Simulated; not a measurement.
# Mg4C4Ni12, r2SCAN: a self-consistent calculation at fixed positions

Program: an electronic-structure code (development build), plane waves with its own PAW datasets. The cell is disordered. It was generated, and needn't be a real material.

## Input

Lengths are in Å, energies in eV and positions fractional. Keys for the starting density, mixing and convergence are left out.

```yaml
crystal:
  lattice:
    - [5.809733, -0.218761, -0.993472]
    - [-0.167262, 6.98501, -0.117121]
    - [0.437484, -0.404163, 5.393726]
  atoms:
    - { symbol: Mg, position: [0.659307, 0.414433, 0.011842] }
    - { symbol: Mg, position: [0.637349, 0.293569, 0.564145] }
    - { symbol: Mg, position: [0.521456, 0.078813, 0.181902] }
    - { symbol: Mg, position: [0.219055, 0.309388, 0.649301] }
    - { symbol: C, position: [0.011015, 0.540824, 0.703987] }
    - { symbol: C, position: [0.308149, 0.457886, 0.004787] }
    - { symbol: C, position: [0.258232, 0.270548, 0.183265] }
    - { symbol: C, position: [0.01571, 0.454969, 0.992491] }
    - { symbol: Ni, position: [0.066708, 0.754569, 0.486498], spin: 2.0 }
    - { symbol: Ni, position: [0.033659, 0.840257, 0.977161], spin: -2.0 }
    - { symbol: Ni, position: [0.35007, 0.52805, 0.37283], spin: 2.0 }
    - { symbol: Ni, position: [0.327347, 0.683226, 0.80152], spin: -2.0 }
    - { symbol: Ni, position: [0.740787, 0.739143, 0.194093], spin: 2.0 }
    - { symbol: Ni, position: [0.449651, 0.847281, 0.465548], spin: -2.0 }
    - { symbol: Ni, position: [0.943623, 0.298426, 0.293935], spin: 2.0 }
    - { symbol: Ni, position: [0.813469, 0.994081, 0.495193], spin: -2.0 }
    - { symbol: Ni, position: [0.914148, 0.179714, 0.866701], spin: 2.0 }
    - { symbol: Ni, position: [0.663461, 0.896093, 0.844409], spin: -2.0 }
    - { symbol: Ni, position: [0.302338, 0.009346, 0.791747], spin: 2.0 }
    - { symbol: Ni, position: [0.712012, 0.632997, 0.577455], spin: -2.0 }
kpoints:
  mp_grid: { grid: [3, 3, 4], shift: [0.0, 0.0, 0.0] }
magnetization:
  spin_polarized: true
scf:
  occupations: { method: gaussian, width: 0.1081 }
hamiltonian:
  pseudopotentials: { kind: paw }
  xc: r2scan
basis:
  ecutwfc: 500
```

## Result

- Free energy: -78840.1194 eV per cell, -3942.0060 eV per atom (its zero depends on the PAW datasets)
- Energy extrapolated to zero smearing: -78840.0751 eV per cell
- Valence electrons: 272
- k-points at the start of the run: 19
- Spin: collinear

Electrons near each atom are the smooth valence density's integral over a sphere (radii in Å: Mg 1.40, C 1.06, Ni 1.38). The spheres may overlap, only waves up to 11 Å⁻¹ are summed, and the values aren't ionic charges. The spin moments are the program's own, from other spheres that don't overlap.

| Atom | Electrons | Spin moment, μB |
|---|---|---|
| Mg 1 | 9.57 | 0.00 |
| Mg 2 | 9.56 | 0.01 |
| Mg 3 | 9.59 | 0.01 |
| Mg 4 | 9.76 | 0.00 |
| C 5 | 3.75 | 0.01 |
| C 6 | 3.95 | 0.01 |
| C 7 | 3.69 | -0.03 |
| C 8 | 3.83 | 0.00 |
| Ni 9 | 18.06 | -0.48 |
| Ni 10 | 17.67 | -0.69 |
| Ni 11 | 18.18 | -0.20 |
| Ni 12 | 18.27 | -0.35 |
| Ni 13 | 17.95 | -0.55 |
| Ni 14 | 18.18 | -0.52 |
| Ni 15 | 17.95 | 0.04 |
| Ni 16 | 18.05 | -0.35 |
| Ni 17 | 18.08 | -0.06 |
| Ni 18 | 18.22 | -0.54 |
| Ni 19 | 17.96 | -0.48 |
| Ni 20 | 18.23 | -0.24 |

Long-wave Fourier components of the smooth valence density, as its integral over the cell times exp(-iG·r), in electrons:

| h k l | d, Å | Re | Im |
|---|---|---|---|
| 0 1 0 | 6.942 | 16.4 | 40.5 |
| 1 0 0 | 5.864 | 3.28 | 16.8 |
| 0 0 1 | 5.380 | -21.4 | 20.8 |
| 1 -1 0 | 4.634 | 0.50 | 31.9 |
| 0 1 -1 | 4.471 | 21.6 | -38.3 |
| 1 1 0 | 4.340 | 6.12 | -3.24 |
| 1 0 -1 | 4.158 | -3.60 | 2.21 |
| 0 1 1 | 4.063 | 3.47 | 7.45 |
| 1 0 1 | 3.796 | 27.8 | -3.30 |
| 1 1 -1 | 3.614 | -10.2 | -16.5 |
| 1 -1 -1 | 3.522 | -1.55 | -4.81 |
| 1 -1 1 | 3.500 | 5.20 | -19.5 |
| 0 2 0 | 3.471 | -25.9 | 17.3 |
| 1 1 1 | 3.183 | 11.5 | 5.47 |

This state isn't known to be the ground state.
